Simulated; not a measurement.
# Co2O6BaPr, PBE: a self-consistent calculation at fixed positions

Program: an electronic-structure code (development build), plane waves with its own PAW datasets. The cell matches entry 1532088 of the Crystallography Open Database, at 1.010 times its volume per atom.

## Input

Lengths are in Å, energies in eV and positions fractional. Keys for the starting density, mixing and convergence are left out.

```yaml
crystal:
  lattice:
    - [3.919493, 0.0, 0.0]
    - [0.0, 3.919493, 0.0]
    - [0.0, 0.0, 7.653649]
  atoms:
    - { symbol: Co, position: [0.5, 0.5, 0.25] }
    - { symbol: Co, position: [0.5, 0.5, 0.75] }
    - { symbol: O, position: [0.5, 0.0, 0.2217] }
    - { symbol: O, position: [0.0, 0.5, 0.2217] }
    - { symbol: O, position: [0.5, 0.0, 0.7783] }
    - { symbol: O, position: [0.0, 0.5, 0.7783] }
    - { symbol: Ba, position: [0.0, 0.0, 0.0] }
    - { symbol: Pr, position: [0.0, 0.0, 0.5] }
    - { symbol: O, position: [0.5, 0.5, 0.0] }
    - { symbol: O, position: [0.5, 0.5, 0.5] }
kpoints:
  mp_grid: { grid: [5, 5, 3], shift: [0.0, 0.0, 0.5] }
magnetization:
  spin_polarized: false
scf:
  occupations: { method: fermi_dirac, width: 0.1319 }
  lower_state_search: "off"
hamiltonian:
  pseudopotentials: { kind: paw }
  xc: pbe
basis:
  ecutwfc: 420
```

## Result

- Free energy: -26542.3738 eV per cell, -2654.2374 eV per atom (its zero depends on the PAW datasets)
- Energy extrapolated to zero smearing: -26541.8084 eV per cell
- Valence electrons: 93
- k-points at the start of the run: 12
- Spin: not polarised

Electrons near each atom are the smooth valence density's integral over a sphere (radii in Å: Co 1.39, O 0.95, Ba 1.40, Pr 1.40). The spheres may overlap, only waves up to 11 Å⁻¹ are summed, and the values aren't ionic charges.

| Atom | Electrons |
|---|---|
| Co 1 | 17.50 |
| Co 2 | 17.50 |
| O 3 | 5.61 |
| O 4 | 5.61 |
| O 5 | 5.61 |
| O 6 | 5.61 |
| Ba 7 | 7.55 |
| Pr 8 | 10.17 |
| O 9 | 5.62 |
| O 10 | 5.65 |

Long-wave Fourier components of the smooth valence density, as its integral over the cell times exp(-iG·r), in electrons:

| h k l | d, Å | Re | Im |
|---|---|---|---|
| 0 0 1 | 7.654 | 1.45 | 0.00 |
| 0 1 0 | 3.920 | -25.1 | 0.00 |
| 1 0 0 | 3.920 | -25.1 | 0.00 |
| 0 0 2 | 3.827 | -23.9 | 0.00 |
| 0 1 1 | 3.489 | -2.17 | 0.00 |
| 0 1 -1 | 3.489 | -2.17 | 0.00 |
| 1 0 1 | 3.489 | -2.17 | 0.00 |
| 1 0 -1 | 3.489 | -2.17 | 0.00 |
| 1 1 0 | 2.772 | 23.2 | 0.00 |
| 1 -1 0 | 2.772 | 23.2 | 0.00 |
| 0 1 2 | 2.738 | 23.0 | 0.00 |
| 0 1 -2 | 2.738 | 23.0 | 0.00 |
| 1 0 2 | 2.738 | 23.0 | 0.00 |
| 1 0 -2 | 2.738 | 23.0 | 0.00 |

This state isn't known to be the ground state.
